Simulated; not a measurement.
# B2Pd, PBE: a self-consistent calculation at fixed positions

Program: an electronic-structure code (development build), plane waves with its own PAW datasets. The cell is a known structure type with other elements put in, then strained and with its atoms displaced. It was generated, and needn't be a real material.

## Input

Lengths are in Å, energies in eV and positions fractional. Keys for the starting density, mixing and convergence are left out.

```yaml
crystal:
  lattice:
    - [2.942137, -0.006742, -0.013064]
    - [-1.476907, 2.548852, 0.011945]
    - [-0.014645, 0.007007, 3.303509]
  atoms:
    - { symbol: B, position: [0.296176, 0.650451, 0.528578] }
    - { symbol: B, position: [0.669052, 0.357679, 0.475568] }
    - { symbol: Pd, position: [0.009436, 0.002563, 0.987349] }
kpoints:
  mp_grid: { grid: [7, 7, 5], shift: [0.5, 0.0, 0.0] }
magnetization:
  spin_polarized: false
scf:
  occupations: { method: fermi_dirac }
  lower_state_search: "off"
hamiltonian:
  pseudopotentials: { kind: paw }
  xc: pbe
basis:
  ecutwfc: 420
```

## Result

- Free energy: -7283.2400 eV per cell, -2427.7467 eV per atom (its zero depends on the PAW datasets)
- Energy extrapolated to zero smearing: -7283.2214 eV per cell
- Valence electrons: 24
- k-points at the start of the run: 123
- Spin: not polarised

Electrons near each atom are the smooth valence density's integral over a sphere (radii in Å: B 1.15, Pd 1.40). The spheres may overlap, only waves up to 11 Å⁻¹ are summed, and the values aren't ionic charges.

| Atom | Electrons |
|---|---|
| B 1 | 3.55 |
| B 2 | 3.52 |
| Pd 3 | 17.76 |

Long-wave Fourier components of the smooth valence density, as its integral over the cell times exp(-iG·r), in electrons:

| h k l | d, Å | Re | Im |
|---|---|---|---|
| 0 0 1 | 3.303 | 9.18 | 1.04 |
| 1 -1 0 | 2.552 | 8.98 | -0.58 |
| 0 1 0 | 2.545 | 8.68 | -0.12 |
| 1 0 0 | 2.542 | 9.24 | -0.69 |
| 1 -1 -1 | 2.029 | 8.23 | -0.83 |
| 0 1 1 | 2.020 | 8.12 | 0.46 |
| 1 0 -1 | 2.020 | 7.66 | -1.03 |
| 0 1 -1 | 2.012 | 8.30 | -0.73 |
| 1 -1 1 | 2.010 | 7.87 | 0.31 |
| 1 0 1 | 2.009 | 7.96 | 0.20 |
| 0 0 2 | 1.652 | 5.79 | 0.83 |
| 1 -2 0 | 1.473 | 4.09 | -0.10 |
| 2 -1 0 | 1.471 | 3.86 | -0.44 |
| 1 1 0 | 1.467 | 3.94 | -0.31 |

This state isn't known to be the ground state.
